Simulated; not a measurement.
# PdDy2Si4Ge6, revPBE: a self-consistent calculation at fixed positions

Program: an electronic-structure code (development build), plane waves with its own PAW datasets. The cell is a known structure type with other elements put in, then strained and with its atoms displaced. It was generated, and needn't be a real material.

## Input

Lengths are in Å, energies in eV and positions fractional. Keys for the starting density, mixing and convergence are left out.

```yaml
crystal:
  lattice:
    - [4.290943, 0.013982, 0.009902]
    - [-2.133362, 3.726216, 0.004772]
    - [-2.10182, 1.282328, 17.22747]
  atoms:
    - { symbol: Pd, position: [0.997509, 0.007519, 0.004003] }
    - { symbol: Dy, position: [0.443468, 0.556602, 0.295938] }
    - { symbol: Dy, position: [0.551224, 0.4408, 0.703763] }
    - { symbol: Si, position: [0.079889, 0.869573, 0.398784] }
    - { symbol: Si, position: [0.863835, 0.111684, 0.582973] }
    - { symbol: Si, position: [0.738228, 0.247061, 0.198544] }
    - { symbol: Si, position: [0.250601, 0.728352, 0.788908] }
    - { symbol: Ge, position: [0.663927, 0.366287, 0.05176] }
    - { symbol: Ge, position: [0.305197, 0.656935, 0.945441] }
    - { symbol: Ge, position: [0.961754, 0.862689, 0.150744] }
    - { symbol: Ge, position: [0.956153, 0.073671, 0.848101] }
    - { symbol: Ge, position: [0.837128, 0.214937, 0.441542] }
    - { symbol: Ge, position: [0.254235, 0.850541, 0.554999] }
kpoints:
  mp_grid: { grid: [5, 5, 1], shift: [0.5, 0.0, 0.5] }
magnetization:
  spin_polarized: false
scf:
  occupations: { method: fermi_dirac }
  lower_state_search: "off"
hamiltonian:
  pseudopotentials: { kind: paw }
  xc: revpbe
basis:
  ecutwfc: 420
```

## Result

- Free energy: -56545.5397 eV per cell, -4349.6569 eV per atom (its zero depends on the PAW datasets)
- Energy extrapolated to zero smearing: -56544.7319 eV per cell
- Valence electrons: 158
- k-points at the start of the run: 13
- Spin: not polarised

Electrons near each atom are the smooth valence density's integral over a sphere (radii in Å: Pd 1.40, Dy 1.40, Si 1.40, Ge 1.40). The spheres may overlap, only waves up to 11 Å⁻¹ are summed, and the values aren't ionic charges.

| Atom | Electrons |
|---|---|
| Pd 1 | 17.50 |
| Dy 2 | 17.88 |
| Dy 3 | 17.89 |
| Si 4 | 3.31 |
| Si 5 | 3.40 |
| Si 6 | 3.39 |
| Si 7 | 3.30 |
| Ge 8 | 12.98 |
| Ge 9 | 12.82 |
| Ge 10 | 13.00 |
| Ge 11 | 12.81 |
| Ge 12 | 12.98 |
| Ge 13 | 12.96 |

Long-wave Fourier components of the smooth valence density, as its integral over the cell times exp(-iG·r), in electrons:

| h k l | d, Å | Re | Im |
|---|---|---|---|
| 0 0 1 | 17.229 | 18.5 | -0.74 |
| 0 0 2 | 8.614 | 14.9 | -0.32 |
| 0 0 3 | 5.743 | 16.4 | -1.77 |
| 0 0 4 | 4.307 | 16.5 | -1.75 |
| 1 0 0 | 3.723 | 5.62 | 3.26 |
| 0 1 0 | 3.722 | 0.99 | 1.80 |
| 1 -1 -1 | 3.700 | 18.6 | 0.80 |
| 0 1 1 | 3.697 | 14.1 | 6.88 |
| 1 0 -1 | 3.689 | 11.4 | 6.19 |
| 1 -1 0 | 3.673 | 22.8 | 1.86 |
| 1 0 1 | 3.591 | 23.0 | 1.60 |
| 0 1 -1 | 3.582 | 1.93 | 0.50 |
| 1 -1 -2 | 3.564 | 12.8 | 2.39 |
| 0 1 2 | 3.517 | 32.0 | -2.48 |

This state isn't known to be the ground state.
